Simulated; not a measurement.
# Co2O4, LDA +U: a self-consistent calculation at fixed positions

Program: an electronic-structure code (development build), plane waves with its own PAW datasets. The cell is a known structure type with other elements put in, at an estimated volume. It was generated, and needn't be a real material.

## Input

Lengths are in Å, energies in eV and positions fractional. Keys for the starting density, mixing and convergence are left out.

```yaml
crystal:
  lattice:
    - [4.37854481, 0.0, 0.0]
    - [0.0, 4.37854481, 0.0]
    - [0.0, 0.0, 2.87824377]
  atoms:
    - { symbol: Co, position: [0.0, 0.0, 0.0], spin: 5.0 }
    - { symbol: Co, position: [0.5, 0.5, 0.5], spin: -5.0 }
    - { symbol: O, position: [0.304, 0.304, 0.0] }
    - { symbol: O, position: [0.696, 0.696, 0.0] }
    - { symbol: O, position: [0.804, 0.196, 0.5] }
    - { symbol: O, position: [0.196, 0.804, 0.5] }
kpoints:
  mp_grid: { grid: [4, 4, 6], shift: [0.5, 0.5, 0.0] }
magnetization:
  spin_polarized: true
scf:
  occupations: { method: fermi_dirac }
hamiltonian:
  pseudopotentials: { kind: paw }
  xc: lda
  hubbard:
    projectors: all-electron-ortho-atomic
    sites: [{ species: Co, l: d, u_eff: 6.67 }]
basis:
  ecutwfc: 420
```

## Result

- Free energy: -12333.2587 eV per cell, -2055.5431 eV per atom (its zero depends on the PAW datasets)
- Energy extrapolated to zero smearing: -12333.2220 eV per cell
- Valence electrons: 58
- k-points at the start of the run: 24
- Spin: collinear
- Total spin moment of the cell: about -2.0 μB

Electrons near each atom are the smooth valence density's integral over a sphere (radii in Å: Co 1.39, O 0.95). The spheres may overlap, only waves up to 11 Å⁻¹ are summed, and the values aren't ionic charges. The spin moments are the program's own, from other spheres that don't overlap.

| Atom | Electrons | Spin moment, μB |
|---|---|---|
| Co 1 | 18.05 | -0.08 |
| Co 2 | 18.05 | -0.08 |
| O 3 | 5.58 | -0.41 |
| O 4 | 5.58 | -0.41 |
| O 5 | 5.58 | -0.41 |
| O 6 | 5.58 | -0.41 |

Long-wave Fourier components of the smooth valence density, as the integral over the cell of the density times exp(-iG·r), in electrons:

| h k l | d, Å | Re | Im |
|---|---|---|---|
| 1 1 0 | 3.096 | 27.1 | 0.00 |
| 1 -1 0 | 3.096 | 27.1 | 0.00 |
| 0 1 1 | 2.405 | 17.0 | 0.00 |
| 0 1 -1 | 2.405 | 17.0 | 0.00 |
| 1 0 1 | 2.405 | 17.0 | 0.00 |
| 1 0 -1 | 2.405 | 17.0 | 0.00 |
| 0 2 0 | 2.189 | 10.2 | 0.00 |
| 2 0 0 | 2.189 | 10.2 | 0.00 |
| 1 1 1 | 2.108 | -11.2 | 0.00 |
| 1 1 -1 | 2.108 | -11.2 | 0.00 |
| 1 -1 1 | 2.108 | 11.2 | 0.00 |
| 1 -1 -1 | 2.108 | 11.2 | 0.00 |
| 1 2 0 | 1.958 | 6.82 | 0.00 |
| 1 -2 0 | 1.958 | -6.82 | 0.00 |

This state isn't known to be the ground state.
